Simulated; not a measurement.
# Hg2Pd2, r2SCAN: a self-consistent calculation at fixed positions

Program: an electronic-structure code (development build), plane waves with its own PAW datasets. The cell is strained, with displaced atoms. It was generated, and needn't be a real material.

## Input

Lengths are in Å, energies in eV and positions fractional. Keys for the starting density, mixing and convergence are left out.

```yaml
crystal:
  lattice:
    - [6.046325, -0.005261, -0.017023]
    - [-0.00263, 3.015204, 0.000505]
    - [-0.010413, 0.000618, 3.691466]
  atoms:
    - { symbol: Hg, position: [0.989799, 0.978642, 0.95554] }
    - { symbol: Hg, position: [0.503273, 0.050914, 0.923693] }
    - { symbol: Pd, position: [0.279479, 0.519435, 0.478212] }
    - { symbol: Pd, position: [0.717868, 0.43054, 0.603548] }
kpoints:
  mp_grid: { grid: [3, 6, 5], shift: [0.5, 0.0, 0.0] }
magnetization:
  spin_polarized: false
scf:
  occupations: { method: gaussian, width: 0.1466 }
  lower_state_search: "off"
hamiltonian:
  pseudopotentials: { kind: paw }
  xc: r2scan
basis:
  ecutwfc: 500
```

## Result

- Free energy: -41624.2768 eV per cell, -10406.0692 eV per atom (its zero depends on the PAW datasets)
- Energy extrapolated to zero smearing: -41624.2696 eV per cell
- Valence electrons: 76
- k-points at the start of the run: 46
- Spin: not polarised

Electrons near each atom are the smooth valence density's integral over a sphere (radii in Å: Hg 1.40, Pd 1.40). The spheres may overlap, only waves up to 11 Å⁻¹ are summed, and the values aren't ionic charges.

| Atom | Electrons |
|---|---|
| Hg 1 | 18.76 |
| Hg 2 | 19.34 |
| Pd 3 | 17.40 |
| Pd 4 | 18.05 |

Long-wave Fourier components of the smooth valence density, as its integral over the cell times exp(-iG·r), in electrons:

| h k l | d, Å | Re | Im |
|---|---|---|---|
| 1 0 0 | 6.046 | -6.21 | 1.42 |
| 0 0 1 | 3.691 | 2.77 | 17.0 |
| 1 0 -1 | 3.159 | 14.4 | 7.02 |
| 1 0 1 | 3.143 | -4.11 | -0.16 |
| 2 0 0 | 3.023 | 3.27 | 0.74 |
| 0 1 0 | 3.015 | 2.07 | -5.82 |
| 1 -1 0 | 2.700 | -1.32 | -3.87 |
| 1 1 0 | 2.696 | 10.1 | 7.63 |
| 2 0 -1 | 2.345 | 30.6 | -2.74 |
| 0 1 1 | 2.336 | 36.5 | 3.59 |
| 0 1 -1 | 2.335 | 29.4 | -2.53 |
| 2 0 1 | 2.332 | 35.3 | 3.55 |
| 1 -1 -1 | 2.182 | -5.50 | -1.99 |
| 1 1 -1 | 2.180 | -8.95 | 0.46 |

This state isn't known to be the ground state.
